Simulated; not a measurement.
# CoI2, r2SCAN: a self-consistent calculation at fixed positions

Program: an electronic-structure code (development build), plane waves with its own PAW datasets. The cell is a known structure type with other elements put in, then strained and with its atoms displaced. It was generated, and needn't be a real material.

## Input

Lengths are in Å, energies in eV and positions fractional. Keys for the starting density, mixing and convergence are left out.

```yaml
crystal:
  lattice:
    - [4.266315, -0.100282, 0.036839]
    - [-2.220004, 3.660749, -0.037524]
    - [0.056689, -0.033946, 6.422585]
  atoms:
    - { symbol: Co, position: [0.031274, 0.033593, 0.979382] }
    - { symbol: I, position: [0.358333, 0.726154, 0.25715] }
    - { symbol: I, position: [0.695997, 0.36746, 0.745017] }
kpoints:
  mp_grid: { grid: [5, 5, 3], shift: [0.0, 0.0, 0.0] }
magnetization:
  spin_polarized: false
scf:
  occupations: { method: fermi_dirac }
  lower_state_search: "off"
hamiltonian:
  pseudopotentials: { kind: paw }
  xc: r2scan
basis:
  ecutwfc: 500
```

## Result

- Free energy: -20186.6379 eV per cell, -6728.8793 eV per atom (its zero depends on the PAW datasets)
- Energy extrapolated to zero smearing: -20186.5510 eV per cell
- Valence electrons: 51
- k-points at the start of the run: 38
- Spin: not polarised

Electrons near each atom are the smooth valence density's integral over a sphere (radii in Å: Co 1.39, I 1.40). The spheres may overlap, only waves up to 11 Å⁻¹ are summed, and the values aren't ionic charges.

| Atom | Electrons |
|---|---|
| Co 1 | 15.94 |
| I 2 | 15.00 |
| I 3 | 15.01 |

Long-wave Fourier components of the smooth valence density, as the integral over the cell of the density times exp(-iG·r), in electrons:

| h k l | d, Å | Re | Im |
|---|---|---|---|
| 0 0 1 | 6.422 | 14.4 | 2.00 |
| 1 -1 0 | 3.748 | 0.11 | -1.50 |
| 0 1 0 | 3.607 | 3.73 | 0.05 |
| 1 0 0 | 3.596 | 2.15 | -0.73 |
| 1 -1 1 | 3.266 | 30.8 | 3.99 |
| 0 0 2 | 3.211 | -8.76 | 3.64 |
| 1 -1 -1 | 3.209 | -3.97 | -3.72 |
| 0 1 -1 | 3.159 | -5.80 | 1.00 |
| 1 0 1 | 3.150 | -4.87 | 2.32 |
| 0 1 1 | 3.132 | 31.1 | -6.70 |
| 1 0 -1 | 3.125 | 30.4 | -7.14 |
| 1 -1 2 | 2.463 | 19.3 | 3.97 |
| 1 -1 -2 | 2.414 | 21.0 | -1.30 |
| 0 1 -2 | 2.410 | 17.6 | -7.25 |

This state isn't known to be the ground state. Spin polarisation was switched off, and a magnetic state may lie much lower.
